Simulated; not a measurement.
# Tl4Br4, r2SCAN: a self-consistent calculation at fixed positions

Program: an electronic-structure code (development build), plane waves with its own PAW datasets. The cell is strained, with displaced atoms. It was generated, and needn't be a real material.

## Input

Lengths are in Å, energies in eV and positions fractional. Keys for the starting density, mixing and convergence are left out.

```yaml
crystal:
  lattice:
    - [3.569208, 3.799104, -3.718096]
    - [-3.82731, 4.231598, 3.892488]
    - [3.818514, -0.041855, 3.925547]
  atoms:
    - { symbol: Tl, position: [0.009149, 0.987891, 0.003445] }
    - { symbol: Tl, position: [0.489126, 0.494414, 0.001078] }
    - { symbol: Tl, position: [0.749405, 0.25337, 0.498845] }
    - { symbol: Tl, position: [0.240644, 0.743621, 0.493978] }
    - { symbol: Br, position: [0.252015, 0.256075, 0.500551] }
    - { symbol: Br, position: [0.753215, 0.746428, 0.48979] }
    - { symbol: Br, position: [0.497836, 0.992486, 0.998264] }
    - { symbol: Br, position: [0.004261, 0.509151, 0.999162] }
kpoints:
  mp_grid: { grid: [3, 3, 4], shift: [0.0, 0.0, 0.0] }
magnetization:
  spin_polarized: false
scf:
  occupations: { method: gaussian, width: 0.1478 }
  lower_state_search: "off"
hamiltonian:
  pseudopotentials: { kind: paw }
  xc: r2scan
basis:
  ecutwfc: 500
```

## Result

- Free energy: -57013.2097 eV per cell, -7126.6512 eV per atom (its zero depends on the PAW datasets)
- Energy extrapolated to zero smearing: -57013.2097 eV per cell
- Valence electrons: 80
- k-points at the start of the run: 19
- Spin: not polarised

Electrons near each atom are the smooth valence density's integral over a sphere (radii in Å: Tl 1.40, Br 1.40). The spheres may overlap, only waves up to 11 Å⁻¹ are summed, and the values aren't ionic charges.

| Atom | Electrons |
|---|---|
| Tl 1 | 11.16 |
| Tl 2 | 11.16 |
| Tl 3 | 11.15 |
| Tl 4 | 11.16 |
| Br 5 | 6.09 |
| Br 6 | 6.09 |
| Br 7 | 6.09 |
| Br 8 | 6.10 |

Long-wave Fourier components of the smooth valence density, as the integral over the cell of the density times exp(-iG·r), in electrons:

| h k l | d, Å | Re | Im |
|---|---|---|---|
| 0 1 0 | 6.645 | -1.05 | 1.08 |
| 1 0 0 | 6.158 | 0.63 | -1.57 |
| 0 0 1 | 5.474 | 0.02 | -1.00 |
| 1 -1 0 | 5.292 | -0.09 | -1.54 |
| 0 1 1 | 4.234 | 1.41 | 0.77 |
| 0 1 -1 | 4.216 | 0.22 | 0.94 |
| 1 0 -1 | 4.153 | -0.55 | -1.14 |
| 1 0 1 | 4.032 | -0.50 | -1.48 |
| 1 1 0 | 4.005 | 17.8 | 2.09 |
| 1 -1 -1 | 3.861 | 17.7 | -0.23 |
| 1 -1 1 | 3.751 | 17.4 | -0.56 |
| 1 -2 0 | 3.327 | -0.11 | -0.97 |
| 0 2 0 | 3.323 | -0.10 | 1.44 |
| 1 1 -1 | 3.259 | -0.03 | 0.62 |

This state isn't known to be the ground state.
